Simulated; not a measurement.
# SnHgK2Se4, r2SCAN: a self-consistent calculation at fixed positions

Program: an electronic-structure code (development build), plane waves with its own PAW datasets. The cell is strained, with displaced atoms. It was generated, and needn't be a real material.

## Input

Lengths are in Å, energies in eV and positions fractional. Keys for the starting density, mixing and convergence are left out.

```yaml
crystal:
  lattice:
    - [-4.142003, 4.268374, 3.471756]
    - [4.101087, -4.224228, 3.373005]
    - [3.934111, 4.016336, -3.420506]
  atoms:
    - { symbol: Sn, position: [0.449523, 0.48422, 0.985588] }
    - { symbol: Hg, position: [0.001099, 0.96359, 0.989924] }
    - { symbol: K, position: [0.493776, 0.983263, 0.42336] }
    - { symbol: K, position: [0.029878, 0.552564, 0.546021] }
    - { symbol: Se, position: [0.47988, 0.47311, 0.647287] }
    - { symbol: Se, position: [0.469967, 0.077454, 0.045552] }
    - { symbol: Se, position: [0.977747, 0.934484, 0.317022] }
    - { symbol: Se, position: [0.115718, 0.451022, 0.961306] }
kpoints:
  mp_grid: { grid: [4, 4, 3], shift: [0.5, 0.5, 0.0] }
magnetization:
  spin_polarized: false
scf:
  occupations: { method: fermi_dirac }
  lower_state_search: "off"
hamiltonian:
  pseudopotentials: { kind: paw }
  xc: r2scan
basis:
  ecutwfc: 500
```

## Result

- Free energy: -44866.4366 eV per cell, -5608.3046 eV per atom (its zero depends on the PAW datasets)
- Energy extrapolated to zero smearing: -44866.4352 eV per cell
- Valence electrons: 116
- k-points at the start of the run: 24
- Spin: not polarised

Electrons near each atom are the smooth valence density's integral over a sphere (radii in Å: Sn 1.40, Hg 1.40, K 1.40, Se 1.40). The spheres may overlap, only waves up to 11 Å⁻¹ are summed, and the values aren't ionic charges.

| Atom | Electrons |
|---|---|
| Sn 1 | 12.61 |
| Hg 2 | 18.69 |
| K 3 | 7.92 |
| K 4 | 7.85 |
| Se 5 | 15.20 |
| Se 6 | 14.97 |
| Se 7 | 15.19 |
| Se 8 | 15.35 |

Long-wave Fourier components of the smooth valence density, as its integral over the cell times exp(-iG·r), in electrons:

| h k l | d, Å | Re | Im |
|---|---|---|---|
| 1 -1 0 | 5.914 | 23.3 | -3.26 |
| 0 0 1 | 5.621 | 28.4 | -1.39 |
| 1 0 0 | 5.306 | 2.64 | -17.0 |
| 0 1 -1 | 5.243 | 1.74 | 23.1 |
| 1 0 -1 | 5.238 | 0.09 | -1.37 |
| 0 1 0 | 5.179 | 3.63 | -1.82 |
| 1 -1 1 | 4.138 | 0.02 | 7.05 |
| 1 -1 -1 | 4.013 | 14.2 | 0.62 |
| 1 1 -1 | 3.422 | -2.21 | 4.86 |
| 2 -1 0 | 3.316 | 15.3 | 10.4 |
| 1 -2 1 | 3.271 | -3.95 | -41.2 |
| 2 -1 -1 | 3.267 | 17.8 | 37.9 |
| 1 -2 0 | 3.224 | -1.61 | -30.1 |
| 1 0 1 | 3.196 | 8.77 | -21.0 |

This state isn't known to be the ground state.
